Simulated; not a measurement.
# Ce4H8, r2SCAN: a self-consistent calculation at fixed positions

Program: an electronic-structure code (development build), plane waves with its own PAW datasets. The cell is a slab in vacuum. It was generated, and needn't be a real material.

## Input

Lengths are in Å, energies in eV and positions fractional. Keys for the starting density, mixing and convergence are left out.

```yaml
crystal:
  lattice:
    - [3.991635, 0.0, 0.0]
    - [2.072781, -3.337301, 0.0]
    - [0.0, 0.0, 27.87286734]
  atoms:
    - { symbol: Ce, position: [0.177762, 0.160088, 0.3322841] }
    - { symbol: Ce, position: [0.517802, 0.4705, 0.44413332] }
    - { symbol: Ce, position: [0.848365, 0.828662, 0.554127] }
    - { symbol: Ce, position: [0.136522, 0.138913, 0.6710595] }
    - { symbol: H, position: [0.497345, 0.513455, 0.36145952] }
    - { symbol: H, position: [0.843867, 0.815546, 0.47408173] }
    - { symbol: H, position: [0.189986, 0.133468, 0.58278559] }
    - { symbol: H, position: [0.492652, 0.496509, 0.69504393] }
    - { symbol: H, position: [0.834453, 0.85378, 0.30495607] }
    - { symbol: H, position: [0.171403, 0.173542, 0.41695916] }
    - { symbol: H, position: [0.517678, 0.469077, 0.52896769] }
    - { symbol: H, position: [0.827838, 0.844645, 0.6399163] }
kpoints:
  mp_grid: { grid: [5, 5, 1], shift: [0.5, 0.5, 0.0] }
magnetization:
  spin_polarized: false
scf:
  occupations: { method: fermi_dirac, width: 0.0705 }
  lower_state_search: standard
hamiltonian:
  pseudopotentials: { kind: paw }
  xc: r2scan
efield:
  axis: 3
  dipole_correction: true
basis:
  ecutwfc: 500
```

## Result

- Free energy: -26491.5249 eV per cell, -2207.6271 eV per atom (its zero depends on the PAW datasets)
- Energy extrapolated to zero smearing: -26491.2911 eV per cell
- Valence electrons: 56
- k-points at the start of the run: 13
- Spin: not polarised

Electrons near each atom are the smooth valence density's integral over a sphere (radii in Å: Ce 1.40, H 0.66). The spheres may overlap, only waves up to 11 Å⁻¹ are summed, and the values aren't ionic charges.

| Atom | Electrons |
|---|---|
| Ce 1 | 9.24 |
| Ce 2 | 9.24 |
| Ce 3 | 9.24 |
| Ce 4 | 9.24 |
| H 5 | 0.69 |
| H 6 | 0.70 |
| H 7 | 0.67 |
| H 8 | 0.68 |
| H 9 | 0.67 |
| H 10 | 0.68 |
| H 11 | 0.69 |
| H 12 | 0.68 |

Long-wave Fourier components of the smooth valence density, as its integral over the cell times exp(-iG·r), in electrons:

| h k l | d, Å | Re | Im |
|---|---|---|---|
| 0 0 1 | 27.873 | -39.5 | 0.02 |
| 0 0 2 | 13.936 | 6.53 | 0.41 |
| 0 0 3 | 9.291 | 12.2 | -0.82 |
| 0 0 4 | 6.968 | -5.98 | 0.42 |
| 0 0 5 | 5.575 | -8.08 | 0.65 |
| 0 0 6 | 4.646 | 9.02 | -1.32 |
| 0 0 7 | 3.982 | 4.82 | 0.91 |
| 0 0 8 | 3.484 | -18.2 | 0.05 |
| 1 1 0 | 3.460 | -0.15 | -3.84 |
| 1 1 1 | 3.434 | -1.69 | -0.83 |
| 1 1 -1 | 3.434 | -0.57 | 0.08 |
| 1 0 0 | 3.391 | 3.10 | -3.15 |
| 1 0 1 | 3.366 | -2.16 | 2.76 |
| 1 0 -1 | 3.366 | 0.96 | -3.80 |

This state isn't known to be the ground state.
